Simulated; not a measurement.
# Ce6Tl2, r2SCAN: a self-consistent calculation at fixed positions

Program: an electronic-structure code (development build), plane waves with its own PAW datasets. The cell is strained, with displaced atoms. It was generated, and needn't be a real material.

## Input

Lengths are in Å, energies in eV and positions fractional. Keys for the starting density, mixing and convergence are left out.

```yaml
crystal:
  lattice:
    - [9.910954, -0.054725, 0.100515]
    - [-0.027363, 4.990003, -0.047466]
    - [0.050257, -0.047466, 5.093587]
  atoms:
    - { symbol: Ce, position: [0.002806, 0.495541, 0.51505], spin: 1.0 }
    - { symbol: Ce, position: [0.512166, 0.465975, 0.521587], spin: 1.0 }
    - { symbol: Ce, position: [0.245607, 0.997957, 0.505568], spin: 1.0 }
    - { symbol: Ce, position: [0.750046, 0.018348, 0.517387], spin: 1.0 }
    - { symbol: Ce, position: [0.247062, 0.483541, 0.995044], spin: 1.0 }
    - { symbol: Ce, position: [0.753031, 0.498297, 0.982343], spin: 1.0 }
    - { symbol: Tl, position: [0.994646, 0.994519, 0.007848] }
    - { symbol: Tl, position: [0.491535, 0.00707, 0.011074] }
kpoints:
  mp_grid: { grid: [2, 4, 4], shift: [0.0, 0.5, 0.5] }
magnetization:
  spin_polarized: true
scf:
  occupations: { method: fermi_dirac }
hamiltonian:
  pseudopotentials: { kind: paw }
  xc: r2scan
basis:
  ecutwfc: 500
```

## Result

- Free energy: -62457.4662 eV per cell, -7807.1833 eV per atom (its zero depends on the PAW datasets)
- Energy extrapolated to zero smearing: -62457.2228 eV per cell
- Valence electrons: 98
- k-points at the start of the run: 16
- Spin: collinear
- Total spin moment of the cell: about 9.9 μB

Electrons near each atom are the smooth valence density's integral over a sphere (radii in Å: Ce 1.40, Tl 1.40). The spheres may overlap, only waves up to 11 Å⁻¹ are summed, and the values aren't ionic charges. The spin moments are the program's own, from other spheres that don't overlap.

| Atom | Electrons | Spin moment, μB |
|---|---|---|
| Ce 1 | 9.40 | 1.42 |
| Ce 2 | 9.39 | 1.32 |
| Ce 3 | 9.38 | 1.39 |
| Ce 4 | 9.40 | 1.34 |
| Ce 5 | 9.37 | 1.35 |
| Ce 6 | 9.39 | 1.34 |
| Tl 7 | 11.41 | -0.12 |
| Tl 8 | 11.40 | -0.11 |

Long-wave Fourier components of the smooth valence density, as the integral over the cell of the density times exp(-iG·r), in electrons:

| h k l | d, Å | Re | Im |
|---|---|---|---|
| 1 0 0 | 9.909 | 0.75 | 0.41 |
| 0 0 1 | 5.092 | 4.06 | 3.09 |
| 0 1 0 | 4.989 | 4.19 | -3.87 |
| 2 0 0 | 4.955 | 3.88 | -0.20 |
| 1 0 1 | 4.566 | -1.24 | -0.72 |
| 1 0 -1 | 4.493 | 1.29 | -0.56 |
| 1 -1 0 | 4.476 | -0.61 | -2.85 |
| 1 1 0 | 4.437 | 0.10 | 1.44 |
| 0 1 -1 | 3.597 | 4.48 | 3.62 |
| 2 0 1 | 3.587 | 5.17 | 1.52 |
| 2 -1 0 | 3.535 | 5.22 | 2.34 |
| 0 1 1 | 3.531 | 5.09 | -1.05 |
| 2 0 -1 | 3.516 | 4.74 | 4.13 |
| 2 1 0 | 3.497 | 4.84 | 1.96 |

This state isn't known to be the ground state. An open f shell has many self-consistent states, and a run often ends in a higher one.
